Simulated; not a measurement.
# DyS, PBEsol +U with spin-orbit coupling: a self-consistent calculation at fixed positions

Program: an electronic-structure code (development build), plane waves with its own PAW datasets. The cell is a known structure type with other elements put in, at an estimated volume, with no exact symmetry. It was generated, and needn't be a real material.

## Input

Lengths are in Å, energies in eV and positions fractional. Keys for the starting density, mixing and convergence are left out.

```yaml
crystal:
  lattice:
    - [0.0, 2.87268097, 2.87268097]
    - [2.87268097, 0.0, 2.87268097]
    - [2.87268097, 2.87268097, 0.0]
  atoms:
    - { symbol: Dy, position: [0.999161345, 0.997796339, 0.011565075] }
    - { symbol: S, position: [0.496019129, 0.47807104, 0.498376171] }
kpoints:
  mp_grid: { grid: [5, 5, 5], shift: [0.0, 0.0, 0.0] }
magnetization:
  noncollinear: true
  spin_orbit: true
scf:
  occupations: { method: fermi_dirac, width: 0.0113 }
hamiltonian:
  pseudopotentials: { kind: paw_fr }
  xc: pbesol
  hubbard:
    projectors: all-electron-ortho-atomic
    sites: [{ species: Dy, l: f, u_eff: 4.19 }]
    double_counting: amf
basis:
  ecutwfc: 420
```

## Result

- Free energy: -11400.1688 eV per cell, -5700.0844 eV per atom (its zero depends on the PAW datasets)
- Energy extrapolated to zero smearing: -11400.1682 eV per cell
- Valence electrons: 26
- k-points at the start of the run: 63
- Spin: spinor wavefunctions, with every site's spin moment under 0.01 μB

Electrons near each atom are the smooth valence density's integral over a sphere (radii in Å: Dy 1.40, S 1.32). The spheres may overlap, only waves up to 11 Å⁻¹ are summed, and the values aren't ionic charges.

| Atom | Electrons |
|---|---|
| Dy 1 | 17.91 |
| S 2 | 5.38 |

Eigenvalues of the Hubbard occupation matrices (spin and orbital together):

- Dy 1 4f: 0.00 0.00 0.00 0.00 0.93 0.93 0.98 0.98 0.99 0.99 0.99 0.99 0.99 0.99

Long-wave Fourier components of the smooth valence density, as its integral over the cell times exp(-iG·r), in electrons:

| h k l | d, Å | Re | Im |
|---|---|---|---|
| 0 0 1 | 3.317 | 10.4 | -1.02 |
| 0 1 0 | 3.317 | 10.5 | -0.25 |
| 1 0 0 | 3.317 | 10.5 | -0.01 |
| 1 1 1 | 3.317 | 10.5 | -1.28 |
| 0 1 1 | 2.873 | 14.8 | -0.36 |
| 1 0 1 | 2.873 | 14.8 | -0.74 |
| 1 1 0 | 2.873 | 14.8 | 0.64 |
| 0 1 -1 | 2.031 | 9.70 | 0.88 |
| 1 0 -1 | 2.031 | 9.71 | 0.70 |
| 1 1 2 | 2.031 | 9.66 | -0.96 |
| 1 2 1 | 2.031 | 9.69 | -0.09 |
| 1 -1 0 | 2.031 | 9.74 | -0.17 |
| 2 1 1 | 2.031 | 9.71 | -0.26 |
| 1 1 -1 | 1.732 | 6.88 | 0.62 |

A later search on this cell and these settings reached a state 748 meV per atom lower, so the state above isn't the ground state. An open f shell has many self-consistent states, and a run often ends in a higher one.
